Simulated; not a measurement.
# F4S4Hg6, PBEsol: a self-consistent calculation at fixed positions

Program: an electronic-structure code (development build), plane waves with its own PAW datasets. The cell matches entry 1528807 of the Crystallography Open Database, at 1.000 times its volume per atom.

## Input

Lengths are in Å, energies in eV and positions fractional. Keys for the starting density, mixing and convergence are left out.

```yaml
crystal:
  lattice:
    - [-4.070633, 4.070633, 4.070633]
    - [4.070633, -4.070633, 4.070633]
    - [4.070633, 4.070633, -4.070633]
  atoms:
    - { symbol: F, position: [0.08, 0.08, 0.08] }
    - { symbol: F, position: [0.5, 0.0, 0.42] }
    - { symbol: F, position: [0.42, 0.5, 0.0] }
    - { symbol: F, position: [0.0, 0.42, 0.5] }
    - { symbol: S, position: [0.576, 0.576, 0.576] }
    - { symbol: S, position: [0.5, 0.0, 0.924] }
    - { symbol: S, position: [0.924, 0.5, 0.0] }
    - { symbol: S, position: [0.0, 0.924, 0.5] }
    - { symbol: Hg, position: [0.25, 0.578, 0.328] }
    - { symbol: Hg, position: [0.75, 0.922, 0.172] }
    - { symbol: Hg, position: [0.328, 0.25, 0.578] }
    - { symbol: Hg, position: [0.172, 0.75, 0.922] }
    - { symbol: Hg, position: [0.578, 0.328, 0.25] }
    - { symbol: Hg, position: [0.922, 0.172, 0.75] }
kpoints:
  mp_grid: { grid: [3, 3, 3], shift: [0.0, 0.0, 0.0] }
magnetization:
  spin_polarized: false
scf:
  occupations: { method: tetrahedron }
  lower_state_search: "off"
hamiltonian:
  pseudopotentials: { kind: paw }
  xc: pbesol
basis:
  ecutwfc: 420
```

## Result

- Free energy: -88749.2136 eV per cell, -6339.2295 eV per atom (its zero depends on the PAW datasets)
- Valence electrons: 172
- k-points at the start of the run: 4
- Spin: not polarised

Electrons near each atom are the smooth valence density's integral over a sphere (radii in Å: F 0.96, S 1.32, Hg 1.40). The spheres may overlap, only waves up to 11 Å⁻¹ are summed, and the values aren't ionic charges.

| Atom | Electrons |
|---|---|
| F 1 | 6.60 |
| F 2 | 6.60 |
| F 3 | 6.60 |
| F 4 | 6.60 |
| S 5 | 5.39 |
| S 6 | 5.39 |
| S 7 | 5.39 |
| S 8 | 5.39 |
| Hg 9 | 18.57 |
| Hg 10 | 18.57 |
| Hg 11 | 18.57 |
| Hg 12 | 18.57 |
| Hg 13 | 18.57 |
| Hg 14 | 18.57 |

Long-wave Fourier components of the smooth valence density, as its integral over the cell times exp(-iG·r), in electrons:

| h k l | d, Å | Re | Im |
|---|---|---|---|
| 0 0 1 | 5.757 | 0.00 | -16.3 |
| 0 1 0 | 5.757 | 0.00 | -16.3 |
| 0 1 -1 | 5.757 | 0.00 | 16.3 |
| 1 0 0 | 5.757 | 0.00 | -16.3 |
| 1 0 -1 | 5.757 | 0.00 | -16.3 |
| 1 -1 0 | 5.757 | 0.00 | 16.3 |
| 1 1 -1 | 4.071 | -8.52 | 0.00 |
| 1 -1 1 | 4.071 | -8.52 | 0.00 |
| 1 -1 -1 | 4.071 | -8.52 | 0.00 |
| 0 1 1 | 3.324 | 18.4 | 29.1 |
| 0 1 -2 | 3.324 | 18.4 | 29.1 |
| 0 2 -1 | 3.324 | -18.4 | 29.1 |
| 1 0 1 | 3.324 | 18.4 | 29.1 |
| 1 0 -2 | 3.324 | -18.4 | -29.1 |

This state isn't known to be the ground state.
